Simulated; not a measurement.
# Pr2O2Te, a composed functional: a self-consistent calculation at fixed positions

Program: an electronic-structure code (development build), plane waves with its own PAW datasets. The cell matches entry 1522147 of the Crystallography Open Database, at 1.010 times its volume per atom.

## Input

Lengths are in Å, energies in eV and positions fractional. Keys for the starting density, mixing and convergence are left out.

```yaml
crystal:
  lattice:
    - [-2.03450817, 2.03450817, 6.44931366]
    - [2.03450817, -2.03450817, 6.44931366]
    - [2.03450817, 2.03450817, -6.44931366]
  atoms:
    - { symbol: Pr, position: [0.34094, 0.34094, 0.0] }
    - { symbol: Pr, position: [0.65906, 0.65906, 0.0] }
    - { symbol: O, position: [0.25, 0.75, 0.5] }
    - { symbol: O, position: [0.75, 0.25, 0.5] }
    - { symbol: Te, position: [0.0, 0.0, 0.0] }
kpoints:
  mp_grid: { grid: [5, 5, 6], shift: [0.0, 0.0, 0.0] }
magnetization:
  spin_polarized: false
scf:
  occupations: { method: fermi_dirac }
  lower_state_search: "off"
hamiltonian:
  pseudopotentials: { kind: paw }
  xc: { exchange: slater, correlation: pbe }
basis:
  ecutwfc: 420
```

## Result

- Free energy: -21240.6590 eV per cell, -4248.1318 eV per atom (its zero depends on the PAW datasets)
- Energy extrapolated to zero smearing: -21240.2041 eV per cell
- Valence electrons: 54
- k-points at the start of the run: 48
- Spin: not polarised

Electrons near each atom are the smooth valence density's integral over a sphere (radii in Å: Pr 1.40, O 0.95, Te 1.40). The spheres may overlap, only waves up to 11 Å⁻¹ are summed, and the values aren't ionic charges.

| Atom | Electrons |
|---|---|
| Pr 1 | 10.45 |
| Pr 2 | 10.45 |
| O 3 | 5.61 |
| O 4 | 5.61 |
| Te 5 | 14.08 |

Long-wave Fourier components of the smooth valence density, as its integral over the cell times exp(-iG·r), in electrons:

| h k l | d, Å | Re | Im |
|---|---|---|---|
| 1 1 -1 | 6.449 | -6.02 | 0.00 |
| 0 1 0 | 3.881 | 3.27 | 0.00 |
| 0 1 -1 | 3.881 | 3.27 | 0.00 |
| 1 0 0 | 3.881 | 3.27 | 0.00 |
| 1 0 -1 | 3.881 | 3.27 | 0.00 |
| 2 2 -2 | 3.225 | 11.2 | 0.00 |
| 1 2 -2 | 2.955 | 20.1 | 0.00 |
| 1 2 -1 | 2.955 | 20.1 | 0.00 |
| 2 1 -2 | 2.955 | 20.1 | 0.00 |
| 2 1 -1 | 2.955 | 20.1 | 0.00 |
| 0 0 1 | 2.877 | 10.8 | 0.00 |
| 1 -1 0 | 2.877 | 10.8 | 0.00 |
| 0 2 -1 | 2.628 | 12.5 | 0.00 |
| 1 1 0 | 2.628 | 12.5 | 0.00 |

This state isn't known to be the ground state.
